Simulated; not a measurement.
# H2O6Yb2, r2SCAN +U: a self-consistent calculation at fixed positions

Program: an electronic-structure code (development build), plane waves with its own PAW datasets. The cell is a known structure type with other elements put in, at an estimated volume. It was generated, and needn't be a real material.

## Input

Lengths are in Å, energies in eV and positions fractional. Keys for the starting density, mixing and convergence are left out.

```yaml
crystal:
  lattice:
    - [2.62707551, 4.55022733, 0.0]
    - [-2.62707551, 4.55022733, 0.0]
    - [0.0, -3.03348488, 4.68499102]
  atoms:
    - { symbol: H, position: [0.0, 0.0, 0.0] }
    - { symbol: H, position: [0.5, 0.5, 0.5] }
    - { symbol: O, position: [0.1173, 0.3455, 0.1965] }
    - { symbol: O, position: [0.7337, 0.1173, 0.1965] }
    - { symbol: O, position: [0.3455, 0.7337, 0.1965] }
    - { symbol: O, position: [0.2337, 0.8455, 0.6965] }
    - { symbol: O, position: [0.8455, 0.6173, 0.6965] }
    - { symbol: O, position: [0.6173, 0.2337, 0.6965] }
    - { symbol: Yb, position: [0.2758, 0.2758, 0.8274], spin: 1.0 }
    - { symbol: Yb, position: [0.7758, 0.7758, 0.3274], spin: 1.0 }
kpoints:
  mp_grid: { grid: [4, 4, 4], shift: [0.0, 0.0, 0.5] }
magnetization:
  spin_polarized: true
scf:
  occupations: { method: methfessel_paxton, width: 0.1908 }
hamiltonian:
  pseudopotentials: { kind: paw }
  xc: r2scan
  hubbard:
    projectors: all-electron-ortho-atomic
    sites: [{ species: Yb, l: f, u_eff: 5.24 }]
basis:
  ecutwfc: 500
```

## Result

- Free energy: -31047.7126 eV per cell, -3104.7713 eV per atom (its zero depends on the PAW datasets)
- Energy extrapolated to zero smearing: -31047.7141 eV per cell
- Valence electrons: 86
- k-points at the start of the run: 32 (the crystal's symmetry wasn't imposed)
- Spin: collinear
- Total spin moment of the cell: about -2.0 μB

Electrons near each atom are the smooth valence density's integral over a sphere (radii in Å: H 0.66, O 0.95, Yb 1.40). The spheres may overlap, only waves up to 11 Å⁻¹ are summed, and the values aren't ionic charges. The spin moments are the program's own, from other spheres that don't overlap.

| Atom | Electrons | Spin moment, μB |
|---|---|---|
| H 1 | 0.34 | 0.16 |
| H 2 | 0.34 | 0.16 |
| O 3 | 5.49 | -0.65 |
| O 4 | 5.49 | -0.65 |
| O 5 | 5.49 | -0.65 |
| O 6 | 5.49 | -0.65 |
| O 7 | 5.49 | -0.65 |
| O 8 | 5.49 | -0.65 |
| Yb 9 | 22.13 | 0.98 |
| Yb 10 | 22.13 | 0.98 |

Long-wave Fourier components of the smooth valence density, as its integral over the cell times exp(-iG·r), in electrons:

| h k l | d, Å | Re | Im |
|---|---|---|---|
| 0 1 -1 | 3.820 | -28.7 | -12.6 |
| 1 0 -1 | 3.820 | -28.7 | -12.6 |
| 1 1 0 | 3.820 | -28.7 | 12.6 |
| 0 1 1 | 2.781 | 21.6 | -20.9 |
| 1 0 1 | 2.781 | 21.6 | -20.9 |
| 1 1 -2 | 2.781 | 21.6 | 20.9 |
| 1 -1 0 | 2.627 | 19.5 | 0.00 |
| 1 2 -1 | 2.627 | 19.5 | 0.00 |
| 2 1 -1 | 2.627 | 19.5 | 0.00 |
| 0 0 2 | 2.342 | -31.8 | 9.15 |
| 1 -1 1 | 2.291 | 15.4 | 5.34 |
| 1 -1 -1 | 2.291 | -15.4 | 5.34 |
| 1 2 0 | 2.291 | 15.4 | 5.34 |
| 2 1 0 | 2.291 | -15.4 | -5.34 |

This state isn't known to be the ground state.
